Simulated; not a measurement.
# TmN, PBE +U: a self-consistent calculation at fixed positions

Program: an electronic-structure code (development build), plane waves with its own PAW datasets. The cell is a known structure type with other elements put in, at an estimated volume. It was generated, and needn't be a real material.

## Input

Lengths are in Å, energies in eV and positions fractional. Keys for the starting density, mixing and convergence are left out.

```yaml
crystal:
  lattice:
    - [0.0, 2.4074121, 2.4074121]
    - [2.4074121, 0.0, 2.4074121]
    - [2.4074121, 2.4074121, 0.0]
  atoms:
    - { symbol: Tm, position: [0.0, 0.0, 0.0], spin: 2.0 }
    - { symbol: "N", position: [0.5, 0.5, 0.5] }
kpoints:
  mp_grid: { grid: [6, 6, 6], shift: [0.0, 0.0, 0.0] }
magnetization:
  spin_polarized: true
scf:
  occupations: { method: fermi_dirac, width: 0.0307 }
hamiltonian:
  pseudopotentials: { kind: paw }
  xc: pbe
  hubbard:
    projectors: all-electron-ortho-atomic
    sites: [{ species: Tm, l: f, u_eff: 4.44 }]
basis:
  ecutwfc: 420
```

## Result

- Free energy: -13297.8040 eV per cell, -6648.9020 eV per atom (its zero depends on the PAW datasets)
- Energy extrapolated to zero smearing: -13297.8037 eV per cell
- Valence electrons: 28
- k-points at the start of the run: 112 (the crystal's symmetry wasn't imposed)
- Spin: collinear
- Total spin moment of the cell: about 2.0 μB

Electrons near each atom are the smooth valence density's integral over a sphere (radii in Å: Tm 1.40, N 1.02). The spheres may overlap, only waves up to 11 Å⁻¹ are summed, and the values aren't ionic charges. The spin moments are the program's own, from other spheres that don't overlap.

| Atom | Electrons | Spin moment, μB |
|---|---|---|
| Tm 1 | 20.88 | 1.96 |
| N 2 | 4.85 | 0.01 |

Eigenvalues of the Hubbard occupation matrices (spin up; spin down):

- Tm 1 4f: 1.00 1.00 1.00 1.00 1.00 1.00 1.00; 0.03 0.03 1.00 1.00 1.00 1.00 1.00

Long-wave Fourier components of the smooth valence density, as its integral over the cell times exp(-iG·r), in electrons:

| h k l | d, Å | Re | Im |
|---|---|---|---|
| 0 0 1 | 2.780 | 11.6 | 0.00 |
| 0 1 0 | 2.780 | 11.6 | 0.00 |
| 1 0 0 | 2.780 | 11.6 | 0.00 |
| 1 1 1 | 2.780 | 11.6 | 0.00 |
| 0 1 1 | 2.407 | 16.3 | 0.00 |
| 1 0 1 | 2.407 | 16.3 | 0.00 |
| 1 1 0 | 2.407 | 16.3 | 0.00 |
| 0 1 -1 | 1.702 | 11.0 | 0.00 |
| 1 0 -1 | 1.702 | 10.9 | 0.00 |
| 1 1 2 | 1.702 | 10.9 | 0.00 |
| 1 -1 0 | 1.702 | 10.9 | 0.00 |
| 1 2 1 | 1.702 | 10.9 | 0.00 |
| 2 1 1 | 1.702 | 11.0 | 0.00 |
| 0 1 2 | 1.452 | 6.74 | 0.00 |

This state isn't known to be the ground state. An open f shell has many self-consistent states, and a run often ends in a higher one.
